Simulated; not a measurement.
# Se4Nb2Na2, r2SCAN: a self-consistent calculation at fixed positions

Program: an electronic-structure code (development build), plane waves with its own PAW datasets. The cell is a slab in vacuum. It was generated, and needn't be a real material.

## Input

Lengths are in Å, energies in eV and positions fractional. Keys for the starting density, mixing and convergence are left out.

```yaml
crystal:
  lattice:
    - [3.562103, 0.0, 0.0]
    - [1.806091, -3.006683, 0.0]
    - [0.0, 0.0, 30.66011459]
  atoms:
    - { symbol: Se, position: [0.457234, 0.314867, 0.41317394] }
    - { symbol: Se, position: [0.727604, 0.702493, 0.66213996] }
    - { symbol: Se, position: [0.286162, 0.420718, 0.52518166] }
    - { symbol: Se, position: [0.773839, 0.581838, 0.27723315] }
    - { symbol: Nb, position: [0.90484, 0.078264, 0.46751018], spin: 1.0 }
    - { symbol: Nb, position: [0.112914, 0.027648, 0.72276686], spin: -1.0 }
    - { symbol: Na, position: [0.034311, 0.986859, 0.33597572] }
    - { symbol: Na, position: [0.003873, 0.916837, 0.59425306] }
kpoints:
  mp_grid: { grid: [6, 6, 1], shift: [0.5, 0.5, 0.0] }
magnetization:
  spin_polarized: true
scf:
  occupations: { method: fermi_dirac }
hamiltonian:
  pseudopotentials: { kind: paw }
  xc: r2scan
efield:
  axis: 3
  dipole_correction: true
  amplitude: 0.188
basis:
  ecutwfc: 500
```

## Result

- Free energy: -34019.0137 eV per cell, -4252.3767 eV per atom (its zero depends on the PAW datasets)
- Energy extrapolated to zero smearing: -34018.9406 eV per cell
- Valence electrons: 108
- k-points at the start of the run: 18
- Spin: collinear
- Total spin moment of the cell: about -0.5 μB

Electrons near each atom are the smooth valence density's integral over a sphere (radii in Å: Se 1.40, Nb 1.40, Na 1.40). The spheres may overlap, only waves up to 11 Å⁻¹ are summed, and the values aren't ionic charges. The spin moments are the program's own, from other spheres that don't overlap.

| Atom | Electrons | Spin moment, μB |
|---|---|---|
| Se 1 | 15.44 | 0.00 |
| Se 2 | 15.12 | 0.02 |
| Se 3 | 15.21 | 0.00 |
| Se 4 | 14.71 | 0.00 |
| Nb 5 | 11.49 | 0.00 |
| Nb 6 | 10.90 | -0.22 |
| Na 7 | 8.43 | 0.00 |
| Na 8 | 8.42 | 0.00 |

Long-wave Fourier components of the smooth valence density, as the integral over the cell of the density times exp(-iG·r), in electrons:

| h k l | d, Å | Re | Im |
|---|---|---|---|
| 0 0 1 | 30.660 | -67.3 | -0.51 |
| 0 0 2 | 15.330 | -0.86 | 0.63 |
| 0 0 3 | 10.220 | 16.6 | -3.10 |
| 0 0 4 | 7.665 | 12.4 | 8.93 |
| 0 0 5 | 6.132 | -22.7 | -11.8 |
| 0 0 6 | 5.110 | -0.17 | 4.22 |
| 0 0 7 | 4.380 | 14.8 | 9.76 |
| 0 0 8 | 3.833 | -3.28 | -17.0 |
| 0 0 9 | 3.407 | -7.00 | 12.2 |
| 1 1 0 | 3.076 | 5.42 | 6.15 |
| 0 0 10 | 3.066 | 0.75 | -4.58 |
| 1 1 1 | 3.061 | -5.65 | -20.7 |
| 1 1 -1 | 3.061 | -9.84 | -15.3 |
| 1 0 0 | 3.054 | 10.9 | 6.13 |

This state isn't known to be the ground state.
